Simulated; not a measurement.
# P10Pd10Sr5, r2SCAN: a self-consistent calculation at fixed positions

Program: an electronic-structure code (development build), plane waves with its own PAW datasets. The cell is a slab in vacuum. It was generated, and needn't be a real material.

## Input

Lengths are in Å, energies in eV and positions fractional. Keys for the starting density, mixing and convergence are left out.

```yaml
crystal:
  lattice:
    - [4.269572, 0.0, 0.0]
    - [0.047316, 4.272576, 0.0]
    - [0.0, 0.0, 40.49645367]
  atoms:
    - { symbol: P, position: [0.437994, 0.434459, 0.20989492] }
    - { symbol: P, position: [0.96547, 0.94174, 0.33127722] }
    - { symbol: P, position: [0.512926, 0.461283, 0.45695135] }
    - { symbol: P, position: [0.041789, 0.986997, 0.57778697] }
    - { symbol: P, position: [0.538553, 0.514135, 0.70218314] }
    - { symbol: P, position: [0.96397, 0.924877, 0.27516683] }
    - { symbol: P, position: [0.515357, 0.421323, 0.39881412] }
    - { symbol: P, position: [0.017408, 0.971299, 0.52446108] }
    - { symbol: P, position: [0.551799, 0.502176, 0.63925296] }
    - { symbol: P, position: [0.061927, 0.030959, 0.76362276] }
    - { symbol: Pd, position: [0.936284, 0.440459, 0.23904745] }
    - { symbol: Pd, position: [0.503112, 0.968427, 0.36602032] }
    - { symbol: Pd, position: [0.045486, 0.457275, 0.48895631] }
    - { symbol: Pd, position: [0.543313, 0.977368, 0.61131605] }
    - { symbol: Pd, position: [0.074634, 0.504908, 0.7278958] }
    - { symbol: Pd, position: [0.44547, 0.943186, 0.24267034] }
    - { symbol: Pd, position: [0.959849, 0.496883, 0.36706331] }
    - { symbol: Pd, position: [0.504073, 0.956302, 0.48997372] }
    - { symbol: Pd, position: [0.053996, 0.501706, 0.60831976] }
    - { symbol: Pd, position: [0.538374, 0.941109, 0.7362509] }
    - { symbol: Sr, position: [0.5071, 0.470545, 0.3060313] }
    - { symbol: Sr, position: [9.7e-05, 0.99646, 0.42754626] }
    - { symbol: Sr, position: [0.531557, 0.442526, 0.54667074] }
    - { symbol: Sr, position: [0.058454, 0.976346, 0.66734572] }
    - { symbol: Sr, position: [0.583487, 0.491344, 0.79010508] }
kpoints:
  mp_grid: { grid: [4, 4, 1], shift: [0.0, 0.0, 0.0] }
magnetization:
  spin_polarized: false
scf:
  occupations: { method: fermi_dirac, width: 0.0757 }
  lower_state_search: "off"
hamiltonian:
  pseudopotentials: { kind: paw }
  xc: r2scan
efield:
  axis: 3
  dipole_correction: true
basis:
  ecutwfc: 500
```

## Result

- Free energy: -95242.8369 eV per cell, -3809.7135 eV per atom (its zero depends on the PAW datasets)
- Energy extrapolated to zero smearing: -95242.7048 eV per cell
- Valence electrons: 280
- k-points at the start of the run: 10
- Spin: not polarised

Electrons near each atom are the smooth valence density's integral over a sphere (radii in Å: P 1.39, Pd 1.40, Sr 1.40). The spheres may overlap, only waves up to 11 Å⁻¹ are summed, and the values aren't ionic charges.

| Atom | Electrons |
|---|---|
| P 1 | 4.36 |
| P 2 | 4.76 |
| P 3 | 4.72 |
| P 4 | 4.87 |
| P 5 | 4.85 |
| P 6 | 4.67 |
| P 7 | 4.81 |
| P 8 | 4.81 |
| P 9 | 4.76 |
| P 10 | 4.65 |
| Pd 11 | 17.32 |
| Pd 12 | 17.47 |
| Pd 13 | 17.45 |
| Pd 14 | 17.54 |
| Pd 15 | 17.56 |
| Pd 16 | 17.34 |
| Pd 17 | 17.49 |
| Pd 18 | 17.44 |
| Pd 19 | 17.52 |
| Pd 20 | 17.59 |
| Sr 21 | 8.10 |
| Sr 22 | 8.10 |
| Sr 23 | 8.13 |
| Sr 24 | 8.10 |
| Sr 25 | 8.06 |

Long-wave Fourier components of the smooth valence density, as its integral over the cell times exp(-iG·r), in electrons:

| h k l | d, Å | Re | Im |
|---|---|---|---|
| 0 0 1 | 40.496 | -138 | -0.69 |
| 0 0 2 | 20.248 | -46.8 | -3.77 |
| 0 0 3 | 13.499 | 23.6 | 1.98 |
| 0 0 4 | 10.124 | 41.4 | 4.62 |
| 0 0 5 | 8.099 | 9.73 | 4.31 |
| 0 0 6 | 6.749 | -34.5 | -13.4 |
| 0 0 7 | 5.785 | -47.2 | -18.4 |
| 0 0 8 | 5.062 | 95.3 | 61.5 |
| 0 0 9 | 4.500 | -46.7 | -41.7 |
| 0 1 0 | 4.273 | -6.96 | 7.14 |
| 1 0 0 | 4.269 | -8.37 | -0.48 |
| 0 1 1 | 4.249 | -7.48 | -2.54 |
| 0 1 -1 | 4.249 | 4.58 | -2.01 |
| 1 0 1 | 4.246 | 5.27 | 1.99 |

This state isn't known to be the ground state.
